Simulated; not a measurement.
# Rh2Sb6, r2SCAN: a self-consistent calculation at fixed positions

Program: an electronic-structure code (development build), plane waves with its own PAW datasets. The cell is a known structure type with other elements put in, then strained and with its atoms displaced. It was generated, and needn't be a real material.

## Input

Lengths are in Å, energies in eV and positions fractional. Keys for the starting density, mixing and convergence are left out.

```yaml
crystal:
  lattice:
    - [-0.047398, 4.489441, 0.020847]
    - [4.388893, -0.047398, 0.013835]
    - [2.142205, 2.178013, -9.045693]
  atoms:
    - { symbol: Rh, position: [0.132284, 0.010921, 0.785069] }
    - { symbol: Rh, position: [0.850277, 0.788168, 0.243978] }
    - { symbol: Sb, position: [0.479622, 0.028275, 0.03501] }
    - { symbol: Sb, position: [0.00664, 0.463365, 0.019513] }
    - { symbol: Sb, position: [0.72773, 0.258645, 0.483973] }
    - { symbol: Sb, position: [0.232751, 0.770987, 0.480046] }
    - { symbol: Sb, position: [0.610419, 0.667161, 0.767151] }
    - { symbol: Sb, position: [0.381539, 0.38034, 0.242973] }
kpoints:
  mp_grid: { grid: [4, 4, 2], shift: [0.5, 0.5, 0.5] }
magnetization:
  spin_polarized: false
scf:
  occupations: { method: fermi_dirac }
  lower_state_search: "off"
hamiltonian:
  pseudopotentials: { kind: paw }
  xc: r2scan
basis:
  ecutwfc: 500
```

## Result

- Free energy: -51821.7186 eV per cell, -6477.7148 eV per atom (its zero depends on the PAW datasets)
- Energy extrapolated to zero smearing: -51821.6263 eV per cell
- Valence electrons: 124
- k-points at the start of the run: 16
- Spin: not polarised

Electrons near each atom are the smooth valence density's integral over a sphere (radii in Å: Rh 1.40, Sb 1.40). The spheres may overlap, only waves up to 11 Å⁻¹ are summed, and the values aren't ionic charges.

| Atom | Electrons |
|---|---|
| Rh 1 | 16.10 |
| Rh 2 | 16.22 |
| Sb 3 | 13.17 |
| Sb 4 | 13.15 |
| Sb 5 | 13.05 |
| Sb 6 | 13.02 |
| Sb 7 | 13.05 |
| Sb 8 | 13.23 |

Long-wave Fourier components of the smooth valence density, as the integral over the cell of the density times exp(-iG·r), in electrons:

| h k l | d, Å | Re | Im |
|---|---|---|---|
| 0 0 1 | 9.063 | 5.98 | -8.31 |
| 0 0 2 | 4.531 | -4.91 | 3.75 |
| 1 0 0 | 4.367 | -0.15 | -1.44 |
| 1 0 1 | 4.347 | 6.86 | -1.55 |
| 0 1 0 | 4.271 | 3.85 | 9.65 |
| 0 1 1 | 4.259 | -2.67 | 7.99 |
| 1 0 -1 | 3.619 | -3.41 | -4.39 |
| 1 0 2 | 3.587 | 3.24 | 1.08 |
| 0 1 -1 | 3.561 | 4.48 | -13.3 |
| 0 1 2 | 3.540 | -4.45 | -13.9 |
| 1 -1 0 | 3.172 | 0.63 | -13.3 |
| 1 1 1 | 3.105 | 0.07 | 8.85 |
| 0 0 3 | 3.021 | -13.4 | -12.0 |
| 1 -1 -1 | 2.996 | 4.43 | 0.25 |

This state isn't known to be the ground state.
